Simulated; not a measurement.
# TmN, PBE0: a self-consistent calculation at fixed positions

Program: an electronic-structure code (development build), plane waves with its own PAW datasets. The cell is a known structure type with other elements put in, at an estimated volume. It was generated, and needn't be a real material.

## Input

Lengths are in Å, energies in eV and positions fractional. Keys for the starting density, mixing and convergence are left out.

```yaml
crystal:
  lattice:
    - [0.0, 2.347208, 2.347208]
    - [2.347208, 0.0, 2.347208]
    - [2.347208, 2.347208, 0.0]
  atoms:
    - { symbol: Tm, position: [0.0, 0.0, 0.0] }
    - { symbol: "N", position: [0.5, 0.5, 0.5] }
kpoints:
  mp_grid: { grid: [4, 4, 4], shift: [0, 0, 0] }
magnetization:
  spin_polarized: false
scf:
  occupations: { method: fermi_dirac }
hamiltonian:
  pseudopotentials: { kind: paw }
  xc: pbe0
basis:
  ecutwfc: 420
```

## Result

The hybrid ran on the mesh above. Its free energy and density were then corrected to a 7×7×7 mesh, by adding the change that a PBE run showed between the two meshes.

- Free energy: -13293.7502 eV per cell, -6646.8751 eV per atom (its zero depends on the PAW datasets)
- Valence electrons: 28
- Spin: not polarised

Electrons near each atom are the smooth valence density's integral over a sphere (radii in Å: Tm 1.40, N 1.02). The spheres may overlap, only waves up to 11 Å⁻¹ are summed, and the values aren't ionic charges.

| Atom | Electrons |
|---|---|
| Tm 1 | 21.01 |
| N 2 | 5.02 |

Long-wave Fourier components of the smooth valence density, as its integral over the cell times exp(-iG·r), in electrons:

| h k l | d, Å | Re | Im |
|---|---|---|---|
| 0 1 0 | 2.710 | 11.4 | 0.00 |
| 1 0 0 | 2.710 | 11.4 | 0.00 |
| 1 1 1 | 2.710 | 11.4 | 0.00 |
| 0 0 1 | 2.710 | 11.4 | 0.00 |
| 0 1 1 | 2.347 | 16.0 | 0.00 |
| 1 0 1 | 2.347 | 16.0 | 0.00 |
| 1 1 0 | 2.347 | 16.0 | 0.00 |
| 1 -1 0 | 1.660 | 10.6 | 0.00 |
| 0 1 -1 | 1.660 | 10.6 | 0.00 |
| 1 0 -1 | 1.660 | 10.5 | 0.00 |
| 1 2 1 | 1.660 | 10.6 | 0.00 |
| 2 1 1 | 1.660 | 10.5 | 0.00 |
| 1 1 2 | 1.660 | 10.5 | 0.00 |
| 0 2 1 | 1.415 | 6.49 | 0.00 |

This state isn't known to be the ground state.
